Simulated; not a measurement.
# CrO4Pt2, PBE: a self-consistent calculation at fixed positions

Program: an electronic-structure code (development build), plane waves with its own PAW datasets. The cell is a crystal's, with a point defect. It was generated, and needn't be a real material.

## Input

Lengths are in Å, energies in eV and positions fractional. Keys for the starting density, mixing and convergence are left out.

```yaml
crystal:
  lattice:
    - [4.342751, 2.514741, -0.007633]
    - [-1.449235, 2.517601, -8.1e-05]
    - [1.439778, 0.833551, 5.971669]
  atoms:
    - { symbol: Cr, position: [0.00068, 0.498479, 0.510864] }
    - { symbol: O, position: [0.394005, 0.494755, 0.326963] }
    - { symbol: O, position: [0.88643, 0.99425, 0.33237] }
    - { symbol: O, position: [0.119671, 0.986697, 0.668496] }
    - { symbol: O, position: [0.60303, 0.476829, 0.664959] }
    - { symbol: Pt, position: [0.995791, 0.003224, 0.993861] }
    - { symbol: Pt, position: [0.502923, 0.507662, 2.1e-05] }
kpoints:
  mp_grid: { grid: [4, 6, 3], shift: [0.5, 0.0, 0.5] }
magnetization:
  spin_polarized: false
scf:
  occupations: { method: fermi_dirac }
  lower_state_search: "off"
hamiltonian:
  pseudopotentials: { kind: paw }
  xc: pbe
basis:
  ecutwfc: 420
```

## Result

- Free energy: -30688.5671 eV per cell, -4384.0810 eV per atom (its zero depends on the PAW datasets)
- Energy extrapolated to zero smearing: -30688.4644 eV per cell
- Valence electrons: 74
- k-points at the start of the run: 36
- Spin: not polarised

Electrons near each atom are the smooth valence density's integral over a sphere (radii in Å: Cr 1.40, O 0.95, Pt 1.40). The spheres may overlap, only waves up to 11 Å⁻¹ are summed, and the values aren't ionic charges.

| Atom | Electrons |
|---|---|
| Cr 1 | 14.12 |
| O 2 | 5.51 |
| O 3 | 5.60 |
| O 4 | 5.69 |
| O 5 | 5.50 |
| Pt 6 | 17.04 |
| Pt 7 | 17.00 |

Long-wave Fourier components of the smooth valence density, as its integral over the cell times exp(-iG·r), in electrons:

| h k l | d, Å | Re | Im |
|---|---|---|---|
| 0 0 1 | 5.974 | 7.94 | 1.29 |
| 1 0 0 | 4.836 | 10.9 | 0.39 |
| 1 0 1 | 4.373 | -10.3 | 1.84 |
| 1 0 -1 | 3.347 | -9.94 | -0.53 |
| 0 0 2 | 2.987 | 21.6 | -0.61 |
| 1 0 2 | 2.913 | 8.63 | 0.72 |
| 0 1 0 | 2.905 | -8.89 | -0.04 |
| 0 1 -1 | 2.612 | 7.99 | 0.53 |
| 0 1 1 | 2.612 | 8.45 | 0.38 |
| 1 1 0 | 2.493 | 21.4 | 0.28 |
| 1 -1 0 | 2.487 | 20.5 | -0.13 |
| 2 0 1 | 2.484 | 20.9 | 1.09 |
| 1 1 1 | 2.422 | 26.8 | -0.53 |
| 2 0 0 | 2.418 | 27.3 | 0.05 |

This state isn't known to be the ground state.
